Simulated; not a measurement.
# S4O10Pd2, PBE: a self-consistent calculation at fixed positions

Program: an electronic-structure code (development build), plane waves with its own PAW datasets. The cell is a crystal's, with a point defect. It was generated, and needn't be a real material.

## Input

Lengths are in Å, energies in eV and positions fractional. Keys for the starting density, mixing and convergence are left out.

```yaml
crystal:
  lattice:
    - [-0.042946, 5.610501, 0.087848]
    - [5.876855, -2.852443, -0.142115]
    - [2.234863, -0.125568, -6.693798]
  atoms:
    - { symbol: S, position: [0.441838, 0.726598, 0.320369] }
    - { symbol: S, position: [0.749878, 0.28529, 0.176151] }
    - { symbol: S, position: [0.529148, 0.276017, 0.679031] }
    - { symbol: O, position: [0.29163, 0.729879, 0.816028] }
    - { symbol: Pd, position: [0.983348, 0.994, 0.505353] }
    - { symbol: Pd, position: [0.997562, 0.984591, 0.999151] }
    - { symbol: O, position: [0.66476, 0.755262, 0.498361] }
    - { symbol: O, position: [0.913204, 0.26863, 0.980069] }
    - { symbol: S, position: [0.353024, 0.247897, 0.498785] }
    - { symbol: O, position: [0.104492, 0.7374, 0.003765] }
    - { symbol: O, position: [0.430888, 0.012115, 0.237756] }
    - { symbol: O, position: [0.532389, 0.005878, 0.75045] }
    - { symbol: O, position: [0.654786, 0.748179, 0.130381] }
    - { symbol: O, position: [0.912282, 0.259053, 0.384415] }
    - { symbol: O, position: [0.359572, 0.247794, 0.861234] }
    - { symbol: O, position: [0.101037, 0.739299, 0.631694] }
kpoints:
  mp_grid: { grid: [4, 3, 3], shift: [0.5, 0.0, 0.5] }
magnetization:
  spin_polarized: false
scf:
  occupations: { method: fermi_dirac }
  lower_state_search: "off"
hamiltonian:
  pseudopotentials: { kind: paw }
  xc: pbe
basis:
  ecutwfc: 420
```

## Result

- Free energy: -23199.7284 eV per cell, -1449.9830 eV per atom (its zero depends on the PAW datasets)
- Energy extrapolated to zero smearing: -23199.6660 eV per cell
- Valence electrons: 120
- k-points at the start of the run: 18
- Spin: not polarised

Electrons near each atom are the smooth valence density's integral over a sphere (radii in Å: S 1.32, O 0.95, Pd 1.40). The spheres may overlap, only waves up to 11 Å⁻¹ are summed, and the values aren't ionic charges.

| Atom | Electrons |
|---|---|
| S 1 | 5.86 |
| S 2 | 5.92 |
| S 3 | 7.61 |
| O 4 | 5.26 |
| Pd 5 | 18.43 |
| Pd 6 | 17.66 |
| O 7 | 5.78 |
| O 8 | 5.58 |
| S 9 | 6.79 |
| O 10 | 5.43 |
| O 11 | 5.62 |
| O 12 | 5.63 |
| O 13 | 5.67 |
| O 14 | 5.72 |
| O 15 | 5.86 |
| O 16 | 5.43 |

Long-wave Fourier components of the smooth valence density, as its integral over the cell times exp(-iG·r), in electrons:

| h k l | d, Å | Re | Im |
|---|---|---|---|
| 0 0 1 | 6.653 | 0.74 | 2.54 |
| 0 1 0 | 5.523 | 37.1 | 3.17 |
| 0 1 1 | 5.178 | -0.22 | 1.66 |
| 1 -1 0 | 5.010 | 13.5 | -0.80 |
| 1 0 0 | 4.991 | 16.4 | -0.38 |
| 1 -1 -1 | 4.398 | -18.2 | -1.30 |
| 1 0 1 | 4.249 | 17.7 | -3.77 |
| 1 0 -1 | 3.777 | -6.66 | -2.01 |
| 1 -1 1 | 3.697 | 2.51 | -4.13 |
| 0 1 -1 | 3.689 | -0.42 | 0.01 |
| 0 1 2 | 3.391 | 26.5 | 0.89 |
| 0 0 2 | 3.326 | 23.6 | 0.50 |
| 1 -2 -1 | 3.180 | 14.3 | -2.18 |
| 1 1 1 | 3.114 | -11.8 | 1.70 |

This state isn't known to be the ground state.
